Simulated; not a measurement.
# Cr2Se4Li2, PBE: a self-consistent calculation at fixed positions

Program: an electronic-structure code (development build), plane waves with its own PAW datasets. The cell is a slab in vacuum. It was generated, and needn't be a real material.

## Input

Lengths are in Å, energies in eV and positions fractional. Keys for the starting density, mixing and convergence are left out.

```yaml
crystal:
  lattice:
    - [6.468232, 0.0, 0.0]
    - [-0.00532, -3.708175, 0.0]
    - [0.0, 0.0, 16.295448]
  atoms:
    - { symbol: Cr, position: [0.999866, 0.242997, 0.103429] }
    - { symbol: Cr, position: [0.015833, 0.773019, 0.303697] }
    - { symbol: Se, position: [0.232034, 0.761757, 0.173261] }
    - { symbol: Se, position: [0.255612, 0.271282, 0.367345] }
    - { symbol: Se, position: [0.780724, 0.73025, 0.03245] }
    - { symbol: Se, position: [0.796938, 0.295652, 0.235716] }
    - { symbol: Li, position: [0.477411, 0.227046, 0.10242] }
    - { symbol: Li, position: [0.516692, 0.786701, 0.30022] }
kpoints:
  mp_grid: { grid: [3, 5, 1], shift: [0.0, 0.5, 0.0] }
magnetization:
  spin_polarized: false
scf:
  occupations: { method: fermi_dirac, width: 0.0325 }
  lower_state_search: "off"
hamiltonian:
  pseudopotentials: { kind: paw }
  xc: pbe
basis:
  ecutwfc: 420
```

## Result

- Free energy: -29042.5583 eV per cell, -3630.3198 eV per atom (its zero depends on the PAW datasets)
- Energy extrapolated to zero smearing: -29042.5283 eV per cell
- Valence electrons: 98
- k-points at the start of the run: 8
- Spin: not polarised

Electrons near each atom are the smooth valence density's integral over a sphere (radii in Å: Cr 1.40, Se 1.40, Li 1.40). The spheres may overlap, only waves up to 11 Å⁻¹ are summed, and the values aren't ionic charges.

| Atom | Electrons |
|---|---|
| Cr 1 | 13.06 |
| Cr 2 | 13.08 |
| Se 3 | 15.05 |
| Se 4 | 14.92 |
| Se 5 | 14.90 |
| Se 6 | 15.05 |
| Li 7 | 2.48 |
| Li 8 | 2.52 |

Long-wave Fourier components of the smooth valence density, as its integral over the cell times exp(-iG·r), in electrons:

| h k l | d, Å | Re | Im |
|---|---|---|---|
| 0 0 1 | 16.295 | 21.4 | -70.3 |
| 0 0 2 | 8.148 | -19.2 | -11.5 |
| 1 0 0 | 6.468 | 28.3 | -2.15 |
| 1 0 1 | 6.012 | 0.88 | -2.79 |
| 1 0 -1 | 6.012 | 16.7 | 39.4 |
| 0 0 3 | 5.432 | 11.8 | -6.72 |
| 1 0 2 | 5.066 | 3.45 | 2.54 |
| 1 0 -2 | 5.066 | -17.7 | 16.0 |
| 1 0 3 | 4.160 | -7.08 | 7.75 |
| 1 0 -3 | 4.160 | 14.1 | 9.88 |
| 0 0 4 | 4.074 | -4.41 | -14.8 |
| 0 1 0 | 3.708 | -3.01 | 0.34 |
| 0 1 1 | 3.616 | -3.62 | 12.6 |
| 0 1 -1 | 3.616 | 3.00 | 8.93 |

This state isn't known to be the ground state.
